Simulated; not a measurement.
# CmO, r2SCAN0: a self-consistent calculation at fixed positions

Program: an electronic-structure code (development build), plane waves with its own PAW datasets. The cell matches entry 1528054 of the Crystallography Open Database, at 1.039 times its volume per atom.

## Input

Lengths are in Å, energies in eV and positions fractional. Keys for the starting density, mixing and convergence are left out.

```yaml
crystal:
  lattice:
    - [0.0, 2.577856, 2.577856]
    - [2.577856, 0.0, 2.577856]
    - [2.577856, 2.577856, 0.0]
  atoms:
    - { symbol: Cm, position: [0.0, 0.0, 0.0], spin: 7.0 }
    - { symbol: O, position: [0.5, 0.5, 0.5] }
kpoints:
  mp_grid: { grid: [4, 4, 4], shift: [0, 0, 0] }
magnetization:
  spin_polarized: true
scf:
  occupations: { method: fermi_dirac }
hamiltonian:
  pseudopotentials: { kind: paw }
  xc: r2scan0
basis:
  ecutwfc: 500
```

## Result

The hybrid ran on the mesh above. Its free energy and density were then corrected to a 6×6×6 mesh, by adding the change that an r2SCAN run showed between the two meshes.

- Free energy: -16763.4430 eV per cell, -8381.7215 eV per atom (its zero depends on the PAW datasets)
- Valence electrons: 24
- k-points at the start of the run: 8
- Spin: collinear
- Total spin moment of the cell: about 7.1 μB

Electrons near each atom are the smooth valence density's integral over a sphere (radii in Å: Cm 1.40, O 0.95). The spheres may overlap, only waves up to 11 Å⁻¹ are summed, and the values aren't ionic charges. The spin moments are the program's own, from other spheres that don't overlap.

| Atom | Electrons | Spin moment, μB |
|---|---|---|
| Cm 1 | 15.34 | 6.67 |
| O 2 | 5.66 | -0.03 |

Long-wave Fourier components of the smooth valence density, as its integral over the cell times exp(-iG·r), in electrons:

| h k l | d, Å | Re | Im |
|---|---|---|---|
| 0 1 0 | 2.977 | 5.00 | 0.00 |
| 1 0 0 | 2.977 | 5.00 | 0.00 |
| 1 1 1 | 2.977 | 5.00 | 0.00 |
| 0 0 1 | 2.977 | 5.00 | 0.00 |
| 0 1 1 | 2.578 | 12.1 | 0.00 |
| 1 0 1 | 2.578 | 12.1 | 0.00 |
| 1 1 0 | 2.578 | 12.1 | 0.00 |
| 1 -1 0 | 1.823 | 7.15 | 0.00 |
| 0 1 -1 | 1.823 | 7.15 | 0.00 |
| 1 0 -1 | 1.823 | 7.15 | 0.00 |
| 1 2 1 | 1.823 | 7.15 | 0.00 |
| 2 1 1 | 1.823 | 7.15 | 0.00 |
| 1 1 2 | 1.823 | 7.15 | 0.00 |
| 0 1 2 | 1.554 | 1.19 | 0.00 |

A later search on this cell and these settings reached a lower state, so the state above isn't the ground state. An open f shell has many self-consistent states, and a run often ends in a higher one.
